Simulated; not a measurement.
# I2Cr2O8H2, a composed functional: a self-consistent calculation at fixed positions

Program: an electronic-structure code (development build), plane waves with its own PAW datasets. The cell is a known structure type with other elements put in, at an estimated volume. It was generated, and needn't be a real material.

## Input

Lengths are in Å, energies in eV and positions fractional. Keys for the starting density, mixing and convergence are left out.

```yaml
crystal:
  lattice:
    - [4.66643292, 0.0, 0.0]
    - [2.33321596, -5.60726319, 0.0]
    - [0.00209502, 0.0, -6.31690159]
  atoms:
    - { symbol: I, position: [0.77094, 0.38992, 0.6449] }
    - { symbol: I, position: [0.16086, 0.61008, 0.1449] }
    - { symbol: Cr, position: [0.4641, 0.0024, 0.8962], spin: 3.0 }
    - { symbol: Cr, position: [0.4665, 0.9976, 0.3962], spin: 3.0 }
    - { symbol: O, position: [0.7014, 0.1132, 0.6455] }
    - { symbol: O, position: [0.8146, 0.8868, 0.1455] }
    - { symbol: O, position: [0.0416, 0.3128, 0.4301] }
    - { symbol: O, position: [0.3544, 0.6872, 0.9301] }
    - { symbol: O, position: [0.5753, 0.3174, 0.4285] }
    - { symbol: O, position: [0.8927, 0.6826, 0.9285] }
    - { symbol: O, position: [0.2081, 0.1758, 0.1468] }
    - { symbol: O, position: [0.3839, 0.8242, 0.6468] }
    - { symbol: H, position: [0.035, 0.33, 0.14] }
    - { symbol: H, position: [0.365, 0.67, 0.64] }
kpoints:
  mp_grid: { grid: [4, 3, 3], shift: [0.5, 0.5, 0.5] }
magnetization:
  spin_polarized: true
scf:
  occupations: { method: fermi_dirac }
hamiltonian:
  pseudopotentials: { kind: paw }
  xc:
    exchange: { pbe: { weight: 1.0, kappa: 0.874, mu: 0.1655 } }
    correlation: { pbe: 1.0 }
basis:
  ecutwfc: 420
```

## Result

- Free energy: -26161.9799 eV per cell, -1868.7128 eV per atom (its zero depends on the PAW datasets)
- Energy extrapolated to zero smearing: -26161.9057 eV per cell
- Valence electrons: 112
- k-points at the start of the run: 18
- Spin: collinear
- Total spin moment of the cell: about 0.0 μB

Electrons near each atom are the smooth valence density's integral over a sphere (radii in Å: I 1.40, Cr 1.40, O 0.95, H 0.66). The spheres may overlap, only waves up to 11 Å⁻¹ are summed, and the values aren't ionic charges. The spin moments are the program's own, from other spheres that don't overlap.

| Atom | Electrons | Spin moment, μB |
|---|---|---|
| I 1 | 16.31 | -0.02 |
| I 2 | 16.31 | 0.02 |
| Cr 3 | 13.30 | 2.65 |
| Cr 4 | 13.30 | -2.65 |
| O 5 | 5.77 | -0.04 |
| O 6 | 5.77 | 0.04 |
| O 7 | 5.79 | 0.01 |
| O 8 | 5.79 | -0.01 |
| O 9 | 5.80 | -0.03 |
| O 10 | 5.80 | 0.03 |
| O 11 | 5.86 | 0.01 |
| O 12 | 5.86 | -0.01 |
| H 13 | 1.07 | 0.00 |
| H 14 | 1.07 | 0.00 |

Long-wave Fourier components of the smooth valence density, as its integral over the cell times exp(-iG·r), in electrons:

| h k l | d, Å | Re | Im |
|---|---|---|---|
| 0 1 0 | 5.607 | 6.36 | 0.00 |
| 1 0 0 | 4.308 | -13.8 | -2.33 |
| 1 1 0 | 4.308 | -13.8 | -2.33 |
| 0 1 1 | 4.194 | 1.46 | 24.4 |
| 0 1 -1 | 4.194 | -1.46 | 24.4 |
| 1 0 1 | 3.560 | -7.72 | -25.6 |
| 1 1 1 | 3.560 | 7.72 | 25.6 |
| 1 0 -1 | 3.559 | 25.5 | -4.58 |
| 1 1 -1 | 3.559 | -25.5 | 4.58 |
| 0 0 2 | 3.159 | 6.32 | -5.87 |
| 1 2 0 | 2.917 | -35.7 | -1.98 |
| 1 -1 0 | 2.917 | -35.7 | -1.98 |
| 0 2 0 | 2.804 | 5.47 | 0.00 |
| 0 1 2 | 2.752 | 1.38 | 16.1 |

This state isn't known to be the ground state.
